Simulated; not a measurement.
# Pu, HSE06: a self-consistent calculation at fixed positions

Program: an electronic-structure code (development build), plane waves with its own PAW datasets. The cell is a known structure type with other elements put in, at an estimated volume. It was generated, and needn't be a real material.

## Input

Lengths are in Å, energies in eV and positions fractional. Keys for the starting density, mixing and convergence are left out.

```yaml
crystal:
  lattice:
    - [-2.092007, 2.092007, 2.092007]
    - [2.092007, -2.092007, 2.092007]
    - [2.092007, 2.092007, -2.092007]
  atoms:
    - { symbol: Pu, position: [0.0, 0.0, 0.0], spin: 5.0 }
kpoints:
  mp_grid: { grid: [4, 4, 4], shift: [0, 0, 0] }
magnetization:
  spin_polarized: true
scf:
  occupations: { method: fermi_dirac }
hamiltonian:
  pseudopotentials: { kind: paw }
  xc: hse06
basis:
  ecutwfc: 420
```

## Result

The hybrid ran on the mesh above. Its free energy and density were then corrected to a 6×6×6 mesh, by adding the change that a PBE run showed between the two meshes.

- Free energy: -15069.8051 eV per cell, -15069.8051 eV per atom (its zero depends on the PAW datasets)
- Valence electrons: 16
- Spin: collinear
- Total spin moment of the cell: about 6.2 μB

Electrons near each atom are the smooth valence density's integral over a sphere (radii in Å: Pu 1.40). The spheres may overlap, only waves up to 11 Å⁻¹ are summed, and the values aren't ionic charges. The spin moments are the program's own, from other spheres that don't overlap.

| Atom | Electrons | Spin moment, μB |
|---|---|---|
| Pu 1 | 13.17 | 5.54 |

Long-wave Fourier components of the smooth valence density, as the integral over the cell of the density times exp(-iG·r), in electrons:

| h k l | d, Å | Re | Im |
|---|---|---|---|
| 0 0 1 | 2.958 | 7.25 | 0.00 |
| 0 1 0 | 2.958 | 7.25 | 0.00 |
| 0 1 -1 | 2.958 | 7.25 | 0.00 |
| 1 0 0 | 2.958 | 7.25 | 0.00 |
| 1 0 -1 | 2.958 | 7.25 | 0.00 |
| 1 -1 0 | 2.958 | 7.25 | 0.00 |
| 1 1 -1 | 2.092 | 4.05 | 0.00 |
| 1 -1 1 | 2.092 | 4.05 | 0.00 |
| 1 -1 -1 | 2.092 | 4.06 | 0.00 |
| 0 1 1 | 1.708 | 2.18 | 0.00 |
| 0 1 -2 | 1.708 | 2.15 | 0.00 |
| 1 0 1 | 1.708 | 2.15 | 0.00 |
| 1 0 -2 | 1.708 | 2.18 | 0.00 |
| 1 -2 0 | 1.708 | 2.18 | 0.00 |

This state isn't known to be the ground state. The atoms' spin moments are those before the correction to the finer mesh. An open f shell has many self-consistent states, and a run often ends in a higher one.
